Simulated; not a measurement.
# LaH2, r2SCAN with spin-orbit coupling: a self-consistent calculation at fixed positions

Program: an electronic-structure code (development build), plane waves with its own PAW datasets. The cell is a known structure type with other elements put in, at an estimated volume. It was generated, and needn't be a real material.

## Input

Lengths are in Å, energies in eV and positions fractional. Keys for the starting density, mixing and convergence are left out.

```yaml
crystal:
  lattice:
    - [0.0, 2.730873, 2.730873]
    - [2.730873, 0.0, 2.730873]
    - [2.730873, 2.730873, 0.0]
  atoms:
    - { symbol: La, position: [0.0, 0.0, 0.0] }
    - { symbol: H, position: [0.25, 0.25, 0.25] }
    - { symbol: H, position: [0.75, 0.75, 0.75] }
kpoints:
  mp_grid: { grid: [6, 6, 6], shift: [0.0, 0.0, 0.0] }
magnetization:
  noncollinear: true
  spin_orbit: true
scf:
  occupations: { method: gaussian, width: 0.1811 }
hamiltonian:
  pseudopotentials: { kind: paw_fr }
  xc: r2scan
basis:
  ecutwfc: 500
```

## Result

- Free energy: -6284.6715 eV per cell, -2094.8905 eV per atom (its zero depends on the PAW datasets)
- Energy extrapolated to zero smearing: -6284.6683 eV per cell
- Valence electrons: 13
- k-points at the start of the run: 16
- Spin: spinor wavefunctions, with every site's spin moment under 0.01 μB

Electrons near each atom are the smooth valence density's integral over a sphere (radii in Å: La 1.40, H 0.66). The spheres may overlap, only waves up to 11 Å⁻¹ are summed, and the values aren't ionic charges.

| Atom | Electrons |
|---|---|
| La 1 | 8.23 |
| H 2 | 0.71 |
| H 3 | 0.71 |

Long-wave Fourier components of the smooth valence density, as its integral over the cell times exp(-iG·r), in electrons:

| h k l | d, Å | Re | Im |
|---|---|---|---|
| 0 0 1 | 3.153 | 4.30 | 0.00 |
| 0 1 0 | 3.153 | 4.30 | 0.00 |
| 1 0 0 | 3.153 | 4.30 | 0.00 |
| 1 1 1 | 3.153 | 4.30 | 0.00 |
| 0 1 1 | 2.731 | 1.92 | 0.00 |
| 1 0 1 | 2.731 | 1.92 | 0.00 |
| 1 1 0 | 2.731 | 1.92 | 0.00 |
| 0 1 -1 | 1.931 | 2.21 | 0.00 |
| 1 0 -1 | 1.931 | 2.21 | 0.00 |
| 1 1 2 | 1.931 | 2.21 | 0.00 |
| 1 -1 0 | 1.931 | 2.21 | 0.00 |
| 1 2 1 | 1.931 | 2.21 | 0.00 |
| 2 1 1 | 1.931 | 2.21 | 0.00 |
| 0 1 2 | 1.647 | 0.45 | 0.00 |

This state isn't known to be the ground state.
